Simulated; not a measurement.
# DyRu3B2, r2SCAN: a self-consistent calculation at fixed positions

Program: an electronic-structure code (development build), plane waves with its own PAW datasets. The cell is strained, with displaced atoms. It was generated, and needn't be a real material.

## Input

Lengths are in Å, energies in eV and positions fractional. Keys for the starting density, mixing and convergence are left out.

```yaml
crystal:
  lattice:
    - [5.548124, 0.077461, -0.029956]
    - [-2.706978, 4.717356, 0.073094]
    - [-0.016444, 0.036838, 3.073759]
  atoms:
    - { symbol: Dy, position: [0.042214, 0.027021, 0.059307] }
    - { symbol: Ru, position: [0.509493, 0.99429, 0.550099] }
    - { symbol: Ru, position: [0.479282, 0.509554, 0.471812] }
    - { symbol: Ru, position: [0.969552, 0.442021, 0.478943] }
    - { symbol: B, position: [0.348675, 0.652308, 0.998574] }
    - { symbol: B, position: [0.648081, 0.330801, 0.976809] }
kpoints:
  mp_grid: { grid: [4, 4, 6], shift: [0.5, 0.0, 0.5] }
magnetization:
  spin_polarized: false
scf:
  occupations: { method: fermi_dirac }
  lower_state_search: standard
hamiltonian:
  pseudopotentials: { kind: paw }
  xc: r2scan
basis:
  ecutwfc: 500
```

## Result

- Free energy: -28600.4838 eV per cell, -4766.7473 eV per atom (its zero depends on the PAW datasets)
- Energy extrapolated to zero smearing: -28600.3241 eV per cell
- Valence electrons: 74
- k-points at the start of the run: 48
- Spin: not polarised

Electrons near each atom are the smooth valence density's integral over a sphere (radii in Å: Dy 1.40, Ru 1.40, B 1.15). The spheres may overlap, only waves up to 11 Å⁻¹ are summed, and the values aren't ionic charges.

| Atom | Electrons |
|---|---|
| Dy 1 | 17.95 |
| Ru 2 | 15.53 |
| Ru 3 | 15.73 |
| Ru 4 | 15.41 |
| B 5 | 3.29 |
| B 6 | 3.06 |

Long-wave Fourier components of the smooth valence density, as the integral over the cell of the density times exp(-iG·r), in electrons:

| h k l | d, Å | Re | Im |
|---|---|---|---|
| 1 0 0 | 4.851 | -0.06 | -2.76 |
| 0 1 0 | 4.754 | 1.51 | -6.26 |
| 1 -1 0 | 4.733 | 1.51 | 4.46 |
| 0 0 1 | 3.073 | -14.1 | -4.45 |
| 1 1 0 | 2.786 | 5.39 | -8.86 |
| 2 -1 0 | 2.773 | 4.67 | -8.74 |
| 1 -2 0 | 2.719 | 4.11 | -4.87 |
| 0 1 1 | 2.610 | 16.3 | 1.39 |
| 1 -1 -1 | 2.603 | 17.6 | 2.45 |
| 1 0 1 | 2.599 | 15.5 | -10.0 |
| 1 0 -1 | 2.593 | 18.1 | 2.52 |
| 0 1 -1 | 2.552 | 17.9 | -0.58 |
| 1 -1 1 | 2.552 | 17.3 | -11.6 |
| 2 0 0 | 2.425 | 30.6 | -1.31 |

This state isn't known to be the ground state. Spin polarisation was switched off, and a magnetic state may lie much lower.
